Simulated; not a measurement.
# O2, PBE: a self-consistent calculation at fixed positions

Program: an electronic-structure code (development build), plane waves with its own PAW datasets. The system is an isolated atom, molecule or cluster in a periodic box.

## Input

Lengths are in Å, energies in eV and positions fractional. Keys for the starting density, mixing and convergence are left out.

```yaml
crystal:
  lattice:
    - [11.324682, 0.0, 0.0]
    - [0.0, 12.116781, 0.0]
    - [0.0, 0.0, 9.881889]
  atoms:
    - { symbol: O, position: [0.372383, 0.748406, 0.760135] }
    - { symbol: O, position: [0.365107, 0.792426, 0.87852] }
kpoints:
  mp_grid: { grid: [1, 1, 1], shift: [0.0, 0.0, 0.0] }
magnetization:
  spin_polarized: false
scf:
  occupations: { method: fermi_dirac }
  lower_state_search: "off"
hamiltonian:
  pseudopotentials: { kind: paw }
  xc: pbe
basis:
  ecutwfc: 420
```

## Result

- Free energy: -1128.9341 eV per cell, -564.4671 eV per atom (its zero depends on the PAW datasets)
- Energy extrapolated to zero smearing: -1128.7955 eV per cell
- Valence electrons: 12
- k-points at the start of the run: 1
- Spin: not polarised

Electrons near each atom are the smooth valence density's integral over a sphere (radii in Å: O 0.95). The spheres may overlap, only waves up to 11 Å⁻¹ are summed, and the values aren't ionic charges.

| Atom | Electrons |
|---|---|
| O 1 | 5.65 |
| O 2 | 5.65 |

Long-wave Fourier components of the smooth valence density, as its integral over the cell times exp(-iG·r), in electrons:

| h k l | d, Å | Re | Im |
|---|---|---|---|
| 0 1 0 | 12.117 | 1.48 | 11.5 |
| 1 0 0 | 11.325 | -7.93 | -8.57 |
| 0 0 1 | 9.882 | 4.55 | 9.77 |
| 1 1 0 | 8.274 | 7.27 | -8.69 |
| 1 -1 0 | 8.274 | -9.18 | 6.52 |
| 0 1 1 | 7.658 | -8.33 | 5.27 |
| 0 1 -1 | 7.658 | 10.5 | 3.33 |
| 1 0 1 | 7.446 | 4.02 | -9.80 |
| 1 0 -1 | 7.446 | -9.91 | 3.18 |
| 1 1 1 | 6.344 | 9.40 | 2.51 |
| 1 1 -1 | 6.344 | -4.53 | -9.65 |
| 1 -1 1 | 6.344 | -9.36 | -5.33 |
| 1 -1 -1 | 6.344 | 1.72 | 9.32 |
| 0 2 0 | 6.058 | -10.2 | 2.67 |

This state isn't known to be the ground state.
